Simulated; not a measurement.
# Bi2N6Ti8, PBE: a self-consistent calculation at fixed positions

Program: an electronic-structure code (development build), plane waves with its own PAW datasets. The cell is a known structure type with other elements put in, at an estimated volume. It was generated, and needn't be a real material.

## Input

Lengths are in Å, energies in eV and positions fractional. Keys for the starting density, mixing and convergence are left out.

```yaml
crystal:
  lattice:
    - [1.576974, 2.731397, 0.0]
    - [-1.576974, 2.731397, 0.0]
    - [0.0, 0.0, 24.670603]
  atoms:
    - { symbol: Bi, position: [0.3333, 0.3334, 0.25] }
    - { symbol: Bi, position: [0.6666, 0.6667, 0.75] }
    - { symbol: "N", position: [0.0, 0.0, 0.0] }
    - { symbol: "N", position: [0.0, 0.0, 0.5] }
    - { symbol: Ti, position: [0.0, 0.0, 0.1547] }
    - { symbol: Ti, position: [0.0, 0.0, 0.6547] }
    - { symbol: Ti, position: [0.0, 0.0, 0.3453] }
    - { symbol: Ti, position: [0.0, 0.0, 0.8453] }
    - { symbol: Ti, position: [0.3333, 0.3334, 0.0542] }
    - { symbol: Ti, position: [0.6666, 0.6667, 0.5542] }
    - { symbol: Ti, position: [0.3333, 0.3334, 0.4458] }
    - { symbol: Ti, position: [0.6667, 0.6667, 0.9458] }
    - { symbol: "N", position: [0.6667, 0.6666, 0.10496] }
    - { symbol: "N", position: [0.3334, 0.3333, 0.60496] }
    - { symbol: "N", position: [0.6667, 0.6666, 0.39504] }
    - { symbol: "N", position: [0.3333, 0.3333, 0.89504] }
kpoints:
  mp_grid: { grid: [7, 7, 1], shift: [0.0, 0.0, 0.0] }
magnetization:
  spin_polarized: false
scf:
  occupations: { method: fermi_dirac }
  lower_state_search: "off"
hamiltonian:
  pseudopotentials: { kind: paw }
  xc: pbe
basis:
  ecutwfc: 420
```

## Result

- Free energy: -47112.7930 eV per cell, -2944.5496 eV per atom (its zero depends on the PAW datasets)
- Energy extrapolated to zero smearing: -47112.6274 eV per cell
- Valence electrons: 156
- k-points at the start of the run: 25
- Spin: not polarised

Electrons near each atom are the smooth valence density's integral over a sphere (radii in Å: Bi 1.40, N 1.02, Ti 1.40). The spheres may overlap, only waves up to 11 Å⁻¹ are summed, and the values aren't ionic charges.

| Atom | Electrons |
|---|---|
| Bi 1 | 13.12 |
| Bi 2 | 13.12 |
| N 3 | 4.82 |
| N 4 | 4.82 |
| Ti 5 | 11.04 |
| Ti 6 | 11.04 |
| Ti 7 | 11.04 |
| Ti 8 | 11.04 |
| Ti 9 | 11.06 |
| Ti 10 | 11.06 |
| Ti 11 | 11.06 |
| Ti 12 | 11.06 |
| N 13 | 4.87 |
| N 14 | 4.87 |
| N 15 | 4.87 |
| N 16 | 4.87 |

Long-wave Fourier components of the smooth valence density, as its integral over the cell times exp(-iG·r), in electrons:

| h k l | d, Å | Re | Im |
|---|---|---|---|
| 0 0 2 | 12.335 | 5.05 | 0.00 |
| 0 0 4 | 6.168 | -3.73 | 0.00 |
| 0 0 6 | 4.112 | -7.74 | 0.00 |
| 0 0 8 | 3.084 | 5.96 | 0.00 |
| 0 1 0 | 2.731 | 6.47 | 0.00 |
| 1 0 0 | 2.731 | 6.47 | 0.00 |
| 1 1 0 | 2.731 | 6.48 | 0.00 |
| 0 1 1 | 2.715 | -13.3 | 0.01 |
| 0 1 -1 | 2.715 | 13.3 | -0.01 |
| 1 0 1 | 2.715 | -13.3 | 0.00 |
| 1 0 -1 | 2.715 | 13.3 | 0.01 |
| 1 1 1 | 2.715 | 13.3 | 0.00 |
| 1 1 -1 | 2.715 | -13.3 | 0.00 |
| 0 1 2 | 2.667 | -8.28 | 0.00 |

This state isn't known to be the ground state.
